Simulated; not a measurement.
# Rb4Mg2Ge2, a composed functional: a self-consistent calculation at fixed positions

Program: an electronic-structure code (development build), plane waves with its own PAW datasets. The cell is a known structure type with other elements put in, at an estimated volume. It was generated, and needn't be a real material.

## Input

Lengths are in Å, energies in eV and positions fractional. Keys for the starting density, mixing and convergence are left out.

```yaml
crystal:
  lattice:
    - [0.0, 7.073382, 0.0]
    - [7.073382, 0.0, 0.0]
    - [3.536691, 3.536691, -6.240674]
  atoms:
    - { symbol: Rb, position: [0.375, 0.395, 0.75] }
    - { symbol: Rb, position: [0.605, 0.125, 0.25] }
    - { symbol: Rb, position: [0.875, 0.855, 0.75] }
    - { symbol: Rb, position: [0.145, 0.625, 0.25] }
    - { symbol: Mg, position: [0.5, 0.5, 0.0] }
    - { symbol: Mg, position: [0.25, 0.75, 0.5] }
    - { symbol: Ge, position: [0.0, 0.0, 0.0] }
    - { symbol: Ge, position: [0.75, 0.25, 0.5] }
kpoints:
  mp_grid: { grid: [3, 3, 3], shift: [0.0, 0.0, 0.0] }
magnetization:
  spin_polarized: false
scf:
  occupations: { method: fermi_dirac }
  lower_state_search: "off"
hamiltonian:
  pseudopotentials: { kind: paw }
  xc: { exchange: slater, correlation: none }
basis:
  ecutwfc: 420
```

## Result

- Free energy: -24335.9250 eV per cell, -3041.9906 eV per atom (its zero depends on the PAW datasets)
- Energy extrapolated to zero smearing: -24335.8026 eV per cell
- Valence electrons: 84
- k-points at the start of the run: 6
- Spin: not polarised

Electrons near each atom are the smooth valence density's integral over a sphere (radii in Å: Rb 1.40, Mg 1.40, Ge 1.40). The spheres may overlap, only waves up to 11 Å⁻¹ are summed, and the values aren't ionic charges.

| Atom | Electrons |
|---|---|
| Rb 1 | 7.52 |
| Rb 2 | 7.52 |
| Rb 3 | 7.52 |
| Rb 4 | 7.52 |
| Mg 5 | 8.95 |
| Mg 6 | 8.95 |
| Ge 7 | 12.59 |
| Ge 8 | 12.59 |

Long-wave Fourier components of the smooth valence density, as its integral over the cell times exp(-iG·r), in electrons:

| h k l | d, Å | Re | Im |
|---|---|---|---|
| 0 1 0 | 6.154 | 2.53 | -2.53 |
| 0 1 1 | 6.154 | 2.53 | 2.53 |
| 1 0 0 | 6.154 | 2.53 | 2.53 |
| 1 0 1 | 6.154 | 2.53 | -2.53 |
| 1 1 0 | 3.903 | 37.7 | 21.2 |
| 1 1 2 | 3.903 | 37.7 | -21.2 |
| 1 -1 1 | 3.903 | 37.7 | 21.2 |
| 1 -1 -1 | 3.903 | 37.7 | -21.2 |
| 0 1 2 | 3.586 | 3.78 | -3.78 |
| 0 1 -1 | 3.586 | 3.78 | 3.78 |
| 1 0 2 | 3.586 | 3.78 | 3.78 |
| 1 0 -1 | 3.586 | 3.78 | -3.78 |
| 0 2 1 | 3.537 | 16.6 | 0.00 |
| 2 0 1 | 3.537 | 16.6 | 0.00 |

This state isn't known to be the ground state.
